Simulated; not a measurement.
# La2Sc6Ge3, r2SCAN: a self-consistent calculation at fixed positions

Program: an electronic-structure code (development build), plane waves with its own PAW datasets. The cell is a known structure type with other elements put in, at an estimated volume. It was generated, and needn't be a real material.

## Input

Lengths are in Å, energies in eV and positions fractional. Keys for the starting density, mixing and convergence are left out.

```yaml
crystal:
  lattice:
    - [4.060533, 7.03305, 0.0]
    - [-4.060533, 7.03305, 0.0]
    - [0.0, 0.0, 4.354036]
  atoms:
    - { symbol: La, position: [0.3333, 0.3334, 0.0] }
    - { symbol: La, position: [0.6667, 0.6666, 0.0] }
    - { symbol: Sc, position: [0.7107, 0.2893, 0.5] }
    - { symbol: Sc, position: [0.2893, 0.0, 0.5] }
    - { symbol: Sc, position: [0.0, 0.7107, 0.5] }
    - { symbol: Ge, position: [0.3808, 0.6192, 0.5] }
    - { symbol: Ge, position: [0.6192, 0.0, 0.5] }
    - { symbol: Ge, position: [0.0, 0.3808, 0.5] }
    - { symbol: Sc, position: [0.1896, 0.8104, 0.0] }
    - { symbol: Sc, position: [0.8104, 0.0, 0.0] }
    - { symbol: Sc, position: [0.0, 0.1896, 0.0] }
kpoints:
  mp_grid: { grid: [3, 3, 4], shift: [0.0, 0.0, 0.0] }
magnetization:
  spin_polarized: false
scf:
  occupations: { method: cold, width: 0.0827 }
  lower_state_search: "off"
hamiltonian:
  pseudopotentials: { kind: paw }
  xc: r2scan
basis:
  ecutwfc: 500
```

## Result

- Free energy: -38284.8525 eV per cell, -3480.4411 eV per atom (its zero depends on the PAW datasets)
- Energy extrapolated to zero smearing: -38284.8490 eV per cell
- Valence electrons: 130
- k-points at the start of the run: 12
- Spin: not polarised

Electrons near each atom are the smooth valence density's integral over a sphere (radii in Å: La 1.40, Sc 1.40, Ge 1.40). The spheres may overlap, only waves up to 11 Å⁻¹ are summed, and the values aren't ionic charges.

| Atom | Electrons |
|---|---|
| La 1 | 8.18 |
| La 2 | 8.18 |
| Sc 3 | 9.59 |
| Sc 4 | 9.59 |
| Sc 5 | 9.59 |
| Ge 6 | 13.25 |
| Ge 7 | 13.25 |
| Ge 8 | 13.25 |
| Sc 9 | 9.87 |
| Sc 10 | 9.87 |
| Sc 11 | 9.87 |

Long-wave Fourier components of the smooth valence density, as its integral over the cell times exp(-iG·r), in electrons:

| h k l | d, Å | Re | Im |
|---|---|---|---|
| 1 0 0 | 7.033 | 7.09 | 0.00 |
| 1 1 0 | 7.033 | 7.09 | 0.00 |
| 0 1 0 | 7.033 | 7.08 | 0.00 |
| 0 0 1 | 4.354 | -21.6 | 0.00 |
| 2 1 0 | 4.061 | -14.3 | -16.9 |
| 1 -1 0 | 4.061 | -14.3 | 16.9 |
| 1 2 0 | 4.061 | -14.3 | 16.9 |
| 1 0 1 | 3.702 | 8.84 | 0.00 |
| 1 0 -1 | 3.702 | 8.84 | 0.00 |
| 1 1 1 | 3.702 | 8.84 | 0.00 |
| 1 1 -1 | 3.702 | 8.84 | 0.00 |
| 0 1 1 | 3.702 | 8.84 | 0.00 |
| 0 1 -1 | 3.702 | 8.84 | 0.00 |
| 2 0 0 | 3.517 | -1.30 | 0.00 |

This state isn't known to be the ground state.
